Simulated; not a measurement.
# SnCsCl3, PBE: a self-consistent calculation at fixed positions

Program: an electronic-structure code (development build), plane waves with its own PAW datasets. The cell is a slab in vacuum. It was generated, and needn't be a real material.

## Input

Lengths are in Å, energies in eV and positions fractional. Keys for the starting density, mixing and convergence are left out.

```yaml
crystal:
  lattice:
    - [7.785706, 0.0, 0.0]
    - [-0.242142, -5.689394, 0.0]
    - [0.0, 0.0, 12.887914]
  atoms:
    - { symbol: Sn, position: [0.37912, 0.521144, 0.107647] }
    - { symbol: Cs, position: [0.912827, 0.951596, 0.084996] }
    - { symbol: Cl, position: [0.392704, 0.970043, 0.084027] }
    - { symbol: Cl, position: [0.606106, 0.53376, 0.241139] }
    - { symbol: Cl, position: [0.091064, 0.554958, 0.244187] }
kpoints:
  mp_grid: { grid: [3, 3, 1], shift: [0.0, 0.0, 0.0] }
magnetization:
  spin_polarized: false
scf:
  occupations: { method: fermi_dirac }
  lower_state_search: "off"
hamiltonian:
  pseudopotentials: { kind: paw }
  xc: pbe
basis:
  ecutwfc: 420
```

## Result

- Free energy: -14939.7473 eV per cell, -2987.9495 eV per atom (its zero depends on the PAW datasets)
- Energy extrapolated to zero smearing: -14939.7473 eV per cell
- Valence electrons: 44
- k-points at the start of the run: 5
- Spin: not polarised

Electrons near each atom are the smooth valence density's integral over a sphere (radii in Å: Sn 1.40, Cs 1.40, Cl 1.28). The spheres may overlap, only waves up to 11 Å⁻¹ are summed, and the values aren't ionic charges.

| Atom | Electrons |
|---|---|
| Sn 1 | 12.02 |
| Cs 2 | 6.67 |
| Cl 3 | 6.19 |
| Cl 4 | 6.17 |
| Cl 5 | 6.13 |

Long-wave Fourier components of the smooth valence density, as the integral over the cell of the density times exp(-iG·r), in electrons:

| h k l | d, Å | Re | Im |
|---|---|---|---|
| 0 0 1 | 12.888 | 23.8 | -29.8 |
| 1 0 0 | 7.779 | -7.59 | -8.50 |
| 1 0 1 | 6.660 | -11.0 | -2.24 |
| 1 0 -1 | 6.660 | -1.27 | -11.3 |
| 0 0 2 | 6.444 | -3.41 | -24.1 |
| 0 1 0 | 5.689 | -10.9 | 7.74 |
| 0 1 1 | 5.205 | 6.06 | 15.9 |
| 0 1 -1 | 5.205 | -4.91 | -8.41 |
| 1 0 2 | 4.962 | -9.46 | 4.89 |
| 1 0 -2 | 4.962 | 5.58 | -9.68 |
| 1 -1 0 | 4.688 | 6.70 | 5.95 |
| 1 1 0 | 4.502 | 8.60 | 6.29 |
| 1 -1 1 | 4.406 | 8.84 | 1.37 |
| 1 -1 -1 | 4.406 | 2.15 | 9.00 |

This state isn't known to be the ground state.
